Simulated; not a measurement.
# Zn2Cu4O8, PBE: a self-consistent calculation at fixed positions

Program: an electronic-structure code (development build), plane waves with its own PAW datasets. The cell is a known structure type with other elements put in, at an estimated volume. It was generated, and needn't be a real material.

## Input

Lengths are in Å, energies in eV and positions fractional. Keys for the starting density, mixing and convergence are left out.

```yaml
crystal:
  lattice:
    - [0.0, 3.95526382, 3.95526382]
    - [3.95526382, 0.0, 3.95526382]
    - [3.95526382, 3.95526382, 0.0]
  atoms:
    - { symbol: Zn, position: [0.125, 0.125, 0.125] }
    - { symbol: Zn, position: [0.875, 0.875, 0.875] }
    - { symbol: Cu, position: [0.5, 0.5, 0.5], spin: 1.0 }
    - { symbol: Cu, position: [0.0, 0.5, 0.5], spin: 1.0 }
    - { symbol: Cu, position: [0.5, 0.5, 0.0], spin: -1.0 }
    - { symbol: Cu, position: [0.5, 0.0, 0.5], spin: -1.0 }
    - { symbol: O, position: [0.2637, 0.2637, 0.2637] }
    - { symbol: O, position: [0.2911, 0.7363, 0.7363] }
    - { symbol: O, position: [0.2637, 0.2637, 0.7089] }
    - { symbol: O, position: [0.7363, 0.2911, 0.7363] }
    - { symbol: O, position: [0.7089, 0.2637, 0.2637] }
    - { symbol: O, position: [0.7363, 0.7363, 0.7363] }
    - { symbol: O, position: [0.2637, 0.7089, 0.2637] }
    - { symbol: O, position: [0.7363, 0.7363, 0.2911] }
kpoints:
  mp_grid: { grid: [4, 4, 4], shift: [0.0, 0.0, 0.0] }
magnetization:
  spin_polarized: true
scf:
  occupations: { method: fermi_dirac }
hamiltonian:
  pseudopotentials: { kind: paw }
  xc: pbe
basis:
  ecutwfc: 420
```

## Result

- Free energy: -37664.7579 eV per cell, -2690.3398 eV per atom (its zero depends on the PAW datasets)
- Energy extrapolated to zero smearing: -37664.6428 eV per cell
- Valence electrons: 148
- k-points at the start of the run: 18
- Spin: collinear
- Total spin moment of the cell: about -6.5 μB

Electrons near each atom are the smooth valence density's integral over a sphere (radii in Å: Zn 1.40, Cu 1.40, O 0.95). The spheres may overlap, only waves up to 11 Å⁻¹ are summed, and the values aren't ionic charges. The spin moments are the program's own, from other spheres that don't overlap.

| Atom | Electrons | Spin moment, μB |
|---|---|---|
| Zn 1 | 12.24 | -0.05 |
| Zn 2 | 12.24 | -0.05 |
| Cu 3 | 20.36 | -0.84 |
| Cu 4 | 20.36 | -0.84 |
| Cu 5 | 20.36 | -0.84 |
| Cu 6 | 20.36 | -0.84 |
| O 7 | 5.79 | -0.34 |
| O 8 | 5.79 | -0.34 |
| O 9 | 5.79 | -0.34 |
| O 10 | 5.79 | -0.34 |
| O 11 | 5.79 | -0.34 |
| O 12 | 5.79 | -0.34 |
| O 13 | 5.79 | -0.34 |
| O 14 | 5.79 | -0.34 |

Long-wave Fourier components of the smooth valence density, as its integral over the cell times exp(-iG·r), in electrons:

| h k l | d, Å | Re | Im |
|---|---|---|---|
| 0 0 1 | 4.567 | -24.4 | 0.00 |
| 0 1 0 | 4.567 | -24.4 | 0.00 |
| 1 0 0 | 4.567 | -24.4 | 0.00 |
| 1 1 1 | 4.567 | 24.4 | 0.00 |
| 1 2 1 | 2.797 | -17.1 | 0.00 |
| 2 1 1 | 2.797 | -17.1 | 0.00 |
| 0 1 -1 | 2.797 | 17.1 | 0.00 |
| 1 0 -1 | 2.797 | 17.1 | 0.00 |
| 1 1 2 | 2.797 | -17.1 | 0.00 |
| 1 -1 0 | 2.797 | 17.1 | 0.00 |
| 0 1 2 | 2.385 | -34.6 | 0.00 |
| 0 2 1 | 2.385 | -34.6 | 0.00 |
| 1 0 2 | 2.385 | -34.6 | 0.00 |
| 1 1 -1 | 2.385 | 34.6 | 0.00 |

This state isn't known to be the ground state.
